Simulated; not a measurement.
# Hg4S2O8, a composed functional: a self-consistent calculation at fixed positions

Program: an electronic-structure code (development build), plane waves with its own PAW datasets. The cell is strained, with displaced atoms. It was generated, and needn't be a real material.

## Input

Lengths are in Å, energies in eV and positions fractional. Keys for the starting density, mixing and convergence are left out.

```yaml
crystal:
  lattice:
    - [6.184181, -0.019305, 0.007328]
    - [-0.013621, 4.381975, 0.001717]
    - [-0.233855, 0.004001, 8.611918]
  atoms:
    - { symbol: Hg, position: [0.191567, 0.062786, 0.977185] }
    - { symbol: Hg, position: [0.804468, 0.056965, 0.52061] }
    - { symbol: Hg, position: [0.804587, 0.942663, 0.021676] }
    - { symbol: Hg, position: [0.190434, 0.947027, 0.481443] }
    - { symbol: S, position: [0.507404, 0.571205, 0.254157] }
    - { symbol: S, position: [0.494478, 0.422434, 0.750343] }
    - { symbol: O, position: [0.689081, 0.389947, 0.256687] }
    - { symbol: O, position: [0.305235, 0.391469, 0.245184] }
    - { symbol: O, position: [0.306069, 0.609119, 0.739482] }
    - { symbol: O, position: [0.688896, 0.609641, 0.76135] }
    - { symbol: O, position: [0.507702, 0.767276, 0.103854] }
    - { symbol: O, position: [0.492346, 0.771096, 0.397484] }
    - { symbol: O, position: [0.50009, 0.231161, 0.896374] }
    - { symbol: O, position: [0.502504, 0.230431, 0.602943] }
kpoints:
  mp_grid: { grid: [3, 4, 2], shift: [0.5, 0.5, 0.0] }
magnetization:
  spin_polarized: false
scf:
  occupations: { method: fermi_dirac }
  lower_state_search: "off"
hamiltonian:
  pseudopotentials: { kind: paw }
  xc:
    exchange: { pbe: { weight: 1.0, kappa: 0.96, mu: 0.2143 } }
    correlation: pbe
basis:
  ecutwfc: 420
```

## Result

- Free energy: -61575.0041 eV per cell, -4398.2146 eV per atom (its zero depends on the PAW datasets)
- Energy extrapolated to zero smearing: -61575.0041 eV per cell
- Valence electrons: 140
- k-points at the start of the run: 12
- Spin: not polarised

Electrons near each atom are the smooth valence density's integral over a sphere (radii in Å: Hg 1.40, S 1.32, O 0.95). The spheres may overlap, only waves up to 11 Å⁻¹ are summed, and the values aren't ionic charges.

| Atom | Electrons |
|---|---|
| Hg 1 | 18.57 |
| Hg 2 | 18.59 |
| Hg 3 | 18.60 |
| Hg 4 | 18.58 |
| S 5 | 10.21 |
| S 6 | 10.20 |
| O 7 | 6.06 |
| O 8 | 5.92 |
| O 9 | 5.98 |
| O 10 | 5.95 |
| O 11 | 5.87 |
| O 12 | 5.91 |
| O 13 | 5.91 |
| O 14 | 5.90 |

Long-wave Fourier components of the smooth valence density, as the integral over the cell of the density times exp(-iG·r), in electrons:

| h k l | d, Å | Re | Im |
|---|---|---|---|
| 0 0 1 | 8.612 | -0.27 | 0.36 |
| 1 0 0 | 6.182 | -15.0 | 0.33 |
| 1 0 -1 | 5.085 | -0.71 | 0.60 |
| 1 0 1 | 4.962 | 0.74 | 0.74 |
| 0 1 0 | 4.382 | 38.3 | -0.98 |
| 0 0 2 | 4.306 | 37.7 | 0.18 |
| 0 1 1 | 3.907 | 4.37 | 0.19 |
| 0 1 -1 | 3.904 | -5.20 | -0.40 |
| 1 -1 0 | 3.585 | 28.0 | 0.60 |
| 1 0 -2 | 3.577 | 14.7 | 0.47 |
| 1 1 0 | 3.564 | 26.2 | 0.25 |
| 1 0 2 | 3.491 | 38.6 | 0.26 |
| 1 -1 -1 | 3.329 | 9.80 | 0.41 |
| 1 1 -1 | 3.310 | -10.5 | -0.36 |

This state isn't known to be the ground state.
